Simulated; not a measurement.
# SbMgIr, PBE: a self-consistent calculation at fixed positions

Program: an electronic-structure code (development build), plane waves with its own PAW datasets. The cell is a known structure type with other elements put in, then strained and with its atoms displaced. It was generated, and needn't be a real material.

## Input

Lengths are in Å, energies in eV and positions fractional. Keys for the starting density, mixing and convergence are left out.

```yaml
crystal:
  lattice:
    - [0.144484, 2.990075, 3.066564]
    - [3.07411, 0.006496, 3.204553]
    - [2.98982, 3.043773, 0.090786]
  atoms:
    - { symbol: Sb, position: [0.073376, 0.97704, 0.968709] }
    - { symbol: Mg, position: [0.527425, 0.557382, 0.426367] }
    - { symbol: Ir, position: [0.262644, 0.188496, 0.264046] }
kpoints:
  mp_grid: { grid: [5, 5, 5], shift: [0.5, 0.5, 0.0] }
magnetization:
  spin_polarized: false
scf:
  occupations: { method: fermi_dirac }
  lower_state_search: "off"
hamiltonian:
  pseudopotentials: { kind: paw }
  xc: pbe
basis:
  ecutwfc: 420
```

## Result

- Free energy: -20343.3768 eV per cell, -6781.1256 eV per atom (its zero depends on the PAW datasets)
- Energy extrapolated to zero smearing: -20343.3552 eV per cell
- Valence electrons: 42
- k-points at the start of the run: 63
- Spin: not polarised

Electrons near each atom are the smooth valence density's integral over a sphere (radii in Å: Sb 1.40, Mg 1.40, Ir 1.40). The spheres may overlap, only waves up to 11 Å⁻¹ are summed, and the values aren't ionic charges.

| Atom | Electrons |
|---|---|
| Sb 1 | 13.47 |
| Mg 2 | 9.62 |
| Ir 3 | 16.44 |

Long-wave Fourier components of the smooth valence density, as its integral over the cell times exp(-iG·r), in electrons:

| h k l | d, Å | Re | Im |
|---|---|---|---|
| 1 1 1 | 3.579 | -0.19 | 10.7 |
| 0 1 0 | 3.566 | 7.27 | -6.58 |
| 0 0 1 | 3.438 | 1.83 | -12.8 |
| 1 0 0 | 3.357 | 0.43 | -14.1 |
| 1 1 0 | 3.083 | 5.01 | -9.67 |
| 1 0 1 | 3.013 | 5.47 | 1.42 |
| 0 1 1 | 2.953 | 5.82 | 0.73 |
| 1 2 1 | 2.218 | 17.6 | 1.45 |
| 0 1 -1 | 2.173 | 16.3 | -1.76 |
| 2 1 1 | 2.137 | 17.4 | -4.04 |
| 1 1 2 | 2.131 | 18.1 | 3.60 |
| 1 -1 0 | 2.087 | 16.2 | -5.15 |
| 1 0 -1 | 2.056 | 15.5 | -7.14 |
| 1 2 0 | 1.893 | -1.37 | 7.23 |

This state isn't known to be the ground state.
